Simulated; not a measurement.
# SBeO4, r2SCAN: a self-consistent calculation at fixed positions

Program: an electronic-structure code (development build), plane waves with its own PAW datasets. The cell is strained, with displaced atoms. It was generated, and needn't be a real material.

## Input

Lengths are in Å, energies in eV and positions fractional. Keys for the starting density, mixing and convergence are left out.

```yaml
crystal:
  lattice:
    - [0.118103, 4.580426, 0.026915]
    - [4.453563, 0.118103, 0.000548]
    - [2.285412, 2.328583, -3.459277]
  atoms:
    - { symbol: S, position: [0.015788, 0.98258, 0.976059] }
    - { symbol: Be, position: [0.764683, 0.231807, 0.487789] }
    - { symbol: O, position: [0.330856, 0.945634, 0.796064] }
    - { symbol: O, position: [0.995677, 0.07987, 0.2543] }
    - { symbol: O, position: [0.910245, 0.257401, 0.735413] }
    - { symbol: O, position: [0.753606, 0.638457, 0.246586] }
kpoints:
  mp_grid: { grid: [5, 5, 5], shift: [0.0, 0.5, 0.5] }
magnetization:
  spin_polarized: false
scf:
  occupations: { method: methfessel_paxton, width: 0.0282 }
  lower_state_search: "off"
hamiltonian:
  pseudopotentials: { kind: paw }
  xc: r2scan
basis:
  ecutwfc: 500
```

## Result

- Free energy: -3273.7478 eV per cell, -545.6246 eV per atom (its zero depends on the PAW datasets)
- Energy extrapolated to zero smearing: -3273.7478 eV per cell
- Valence electrons: 32
- k-points at the start of the run: 63
- Spin: not polarised

Electrons near each atom are the smooth valence density's integral over a sphere (radii in Å: S 1.32, Be 1.31, O 0.95). The spheres may overlap, only waves up to 11 Å⁻¹ are summed, and the values aren't ionic charges.

| Atom | Electrons |
|---|---|
| S 1 | 10.87 |
| Be 2 | 4.28 |
| O 3 | 6.25 |
| O 4 | 6.02 |
| O 5 | 6.04 |
| O 6 | 6.07 |

Long-wave Fourier components of the smooth valence density, as the integral over the cell of the density times exp(-iG·r), in electrons:

| h k l | d, Å | Re | Im |
|---|---|---|---|
| 1 0 0 | 3.842 | 10.2 | 3.92 |
| 1 0 1 | 3.800 | 8.53 | -5.25 |
| 0 1 1 | 3.747 | 8.72 | 5.61 |
| 0 1 0 | 3.746 | 8.71 | -2.26 |
| 0 0 1 | 3.473 | 3.03 | 0.02 |
| 1 1 1 | 3.276 | 4.72 | 0.45 |
| 1 -1 0 | 3.110 | 3.18 | -0.35 |
| 1 1 0 | 2.393 | 3.24 | -11.2 |
| 1 1 2 | 2.373 | 1.15 | 10.6 |
| 1 -1 -1 | 2.326 | 1.92 | 9.02 |
| 1 -1 1 | 2.307 | -0.42 | -11.8 |
| 2 0 1 | 2.288 | -5.25 | 0.15 |
| 0 2 1 | 2.224 | -6.57 | -1.02 |
| 1 0 -1 | 2.076 | -4.37 | 0.87 |

This state isn't known to be the ground state.
